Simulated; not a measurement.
# AuZn2Cu, a composed functional: a self-consistent calculation at fixed positions

Program: an electronic-structure code (development build), plane waves with its own PAW datasets. The cell is strained, with displaced atoms. It was generated, and needn't be a real material.

## Input

Lengths are in Å, energies in eV and positions fractional. Keys for the starting density, mixing and convergence are left out.

```yaml
crystal:
  lattice:
    - [-0.108458, 3.136492, 3.11464]
    - [3.196393, 0.02376, 2.982422]
    - [3.123529, 2.93141, 0.096624]
  atoms:
    - { symbol: Au, position: [0.066812, 0.858043, 0.074878] }
    - { symbol: Zn, position: [0.227448, 0.248836, 0.269524] }
    - { symbol: Zn, position: [0.743747, 0.684715, 0.771671] }
    - { symbol: Cu, position: [0.510898, 0.58534, 0.4217] }
kpoints:
  mp_grid: { grid: [3, 3, 3], shift: [0, 0, 0] }
magnetization:
  spin_polarized: false
scf:
  occupations: { method: fermi_dirac, width: 0.0132 }
hamiltonian:
  pseudopotentials: { kind: paw }
  xc: { exchange: pbesol, correlation: pbesol, exx: { coeff: 0.449 } }
basis:
  ecutwfc: 420
```

## Result

The hybrid ran on the mesh above. Its free energy and density were then corrected to a 5×5×5 mesh, by adding the change that a PBEsol run showed between the two meshes.

- Free energy: -26284.9183 eV per cell, -6571.2296 eV per atom (its zero depends on the PAW datasets)
- Valence electrons: 62
- k-points at the start of the run: 14
- Spin: not polarised

Electrons near each atom are the smooth valence density's integral over a sphere (radii in Å: Au 1.40, Zn 1.40, Cu 1.40). The spheres may overlap, only waves up to 11 Å⁻¹ are summed, and the values aren't ionic charges.

| Atom | Electrons |
|---|---|
| Au 1 | 18.29 |
| Zn 2 | 11.72 |
| Zn 3 | 11.52 |
| Cu 4 | 18.81 |

Long-wave Fourier components of the smooth valence density, as its integral over the cell times exp(-iG·r), in electrons:

| h k l | d, Å | Re | Im |
|---|---|---|---|
| 1 0 0 | 3.723 | -2.35 | -4.45 |
| 1 1 1 | 3.559 | 0.40 | 2.23 |
| 0 1 0 | 3.506 | -8.70 | 17.6 |
| 0 0 1 | 3.401 | -1.91 | -13.2 |
| 0 1 1 | 3.210 | 9.23 | 3.06 |
| 1 0 1 | 3.012 | 3.84 | -2.49 |
| 1 1 0 | 2.994 | 6.47 | -7.95 |
| 1 -1 0 | 2.262 | 26.9 | -4.13 |
| 2 1 1 | 2.208 | 33.0 | -1.98 |
| 1 0 -1 | 2.198 | 32.0 | -3.11 |
| 1 2 1 | 2.180 | 26.8 | 3.67 |
| 1 1 2 | 2.136 | 31.5 | 1.49 |
| 0 1 -1 | 2.047 | 19.6 | 1.36 |
| 1 -1 -1 | 1.963 | -9.90 | -4.83 |

This state isn't known to be the ground state.
